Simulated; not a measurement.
# CoAgS2, HSE06: a self-consistent calculation at fixed positions

Program: an electronic-structure code (development build), plane waves with its own PAW datasets. The cell is a known structure type with other elements put in, then strained and with its atoms displaced. It was generated, and needn't be a real material.

## Input

Lengths are in Å, energies in eV and positions fractional. Keys for the starting density, mixing and convergence are left out.

```yaml
crystal:
  lattice:
    - [3.341629, 0.009221, 0.050134]
    - [-1.662829, 2.937512, -0.001934]
    - [0.099128, -1.905758, 7.198686]
  atoms:
    - { symbol: Co, position: [0.486198, 0.979084, 0.516342], spin: 3.0 }
    - { symbol: Ag, position: [0.008492, 0.017521, 0.007114] }
    - { symbol: S, position: [0.097868, 0.199679, 0.344116] }
    - { symbol: S, position: [0.833665, 0.760798, 0.653683] }
kpoints:
  mp_grid: { grid: [4, 4, 2], shift: [0, 0, 0] }
magnetization:
  spin_polarized: true
scf:
  occupations: { method: gaussian, width: 0.2818 }
hamiltonian:
  pseudopotentials: { kind: paw }
  xc: hse06
basis:
  ecutwfc: 420
```

## Result

The hybrid ran on the mesh above. Its free energy and density were then corrected to a 6×6×3 mesh, by adding the change that a PBE run showed between the two meshes.

- Free energy: -14524.2822 eV per cell, -3631.0706 eV per atom (its zero depends on the PAW datasets)
- Valence electrons: 48
- k-points at the start of the run: 20
- Spin: collinear, with every site's spin moment under 0.01 μB

Electrons near each atom are the smooth valence density's integral over a sphere (radii in Å: Co 1.39, Ag 1.40, S 1.32). The spheres may overlap, only waves up to 11 Å⁻¹ are summed, and the values aren't ionic charges.

| Atom | Electrons |
|---|---|
| Co 1 | 17.44 |
| Ag 2 | 17.97 |
| S 3 | 5.45 |
| S 4 | 5.64 |

Long-wave Fourier components of the smooth valence density, as its integral over the cell times exp(-iG·r), in electrons:

| h k l | d, Å | Re | Im |
|---|---|---|---|
| 0 0 1 | 7.211 | -4.27 | 0.81 |
| 0 0 2 | 3.606 | 24.9 | -4.06 |
| 0 1 -1 | 2.909 | 3.74 | -3.28 |
| 1 0 0 | 2.898 | 3.22 | -1.00 |
| 1 -1 0 | 2.866 | 4.01 | 1.61 |
| 0 1 0 | 2.850 | 25.2 | 0.40 |
| 1 -1 1 | 2.812 | 23.9 | -1.65 |
| 1 0 -1 | 2.788 | 24.9 | 2.41 |
| 1 0 1 | 2.600 | 19.1 | -2.15 |
| 0 1 -2 | 2.568 | 18.3 | 3.19 |
| 1 -1 -1 | 2.536 | 19.0 | 1.48 |
| 0 1 1 | 2.450 | -3.65 | -2.36 |
| 1 -1 2 | 2.428 | -2.75 | 2.17 |
| 0 0 3 | 2.404 | 2.96 | 2.01 |

This state isn't known to be the ground state. A hybrid can settle in a wrong state on a partly filled d or f shell, so these values are doubtful.
